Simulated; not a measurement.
# KYS2, a composed functional: a self-consistent calculation at fixed positions

Program: an electronic-structure code (development build), plane waves with its own PAW datasets. The cell is a known structure type with other elements put in, at an estimated volume. It was generated, and needn't be a real material.

## Input

Lengths are in Å, energies in eV and positions fractional. Keys for the starting density, mixing and convergence are left out.

```yaml
crystal:
  lattice:
    - [4.088968, 0.0, 0.0]
    - [-2.044484, 3.541153, 0.0]
    - [-2.044484, 1.180384, 7.170744]
  atoms:
    - { symbol: K, position: [0.0, 0.0, 0.0] }
    - { symbol: "Y", position: [0.5, 0.5, 0.5] }
    - { symbol: S, position: [0.23595, 0.76405, 0.70785] }
    - { symbol: S, position: [0.76405, 0.23595, 0.29215] }
kpoints:
  mp_grid: { grid: [5, 5, 3], shift: [0.0, 0.0, 0.0] }
magnetization:
  spin_polarized: false
scf:
  occupations: { method: tetrahedron }
  lower_state_search: "off"
hamiltonian:
  pseudopotentials: { kind: paw }
  xc:
    exchange: { pbe: { weight: 1.0, kappa: 0.782, mu: 0.2089 } }
    correlation: lyp
basis:
  ecutwfc: 420
```

## Result

- Free energy: -7186.7331 eV per cell, -1796.6833 eV per atom (its zero depends on the PAW datasets)
- Valence electrons: 32
- k-points at the start of the run: 24
- Spin: not polarised

Electrons near each atom are the smooth valence density's integral over a sphere (radii in Å: K 1.40, Y 1.40, S 1.32). The spheres may overlap, only waves up to 11 Å⁻¹ are summed, and the values aren't ionic charges.

| Atom | Electrons |
|---|---|
| K 1 | 7.87 |
| Y 2 | 8.78 |
| S 3 | 5.40 |
| S 4 | 5.40 |

Long-wave Fourier components of the smooth valence density, as its integral over the cell times exp(-iG·r), in electrons:

| h k l | d, Å | Re | Im |
|---|---|---|---|
| 0 0 1 | 7.171 | -4.19 | 0.00 |
| 0 0 2 | 3.585 | 5.99 | 0.00 |
| 0 1 0 | 3.494 | 0.27 | 0.00 |
| 1 -1 -1 | 3.494 | 0.27 | 0.00 |
| 1 0 0 | 3.494 | 0.27 | 0.00 |
| 0 1 1 | 3.364 | 5.04 | 0.00 |
| 1 0 -1 | 3.364 | 5.04 | 0.00 |
| 1 -1 0 | 3.364 | 5.04 | 0.00 |
| 0 1 -1 | 2.958 | 15.1 | 0.00 |
| 1 0 1 | 2.958 | 15.1 | 0.00 |
| 1 -1 -2 | 2.958 | 15.1 | 0.00 |
| 0 1 2 | 2.734 | 1.88 | 0.00 |
| 1 0 -2 | 2.734 | 1.88 | 0.00 |
| 1 -1 1 | 2.734 | 1.88 | 0.00 |

This state isn't known to be the ground state.
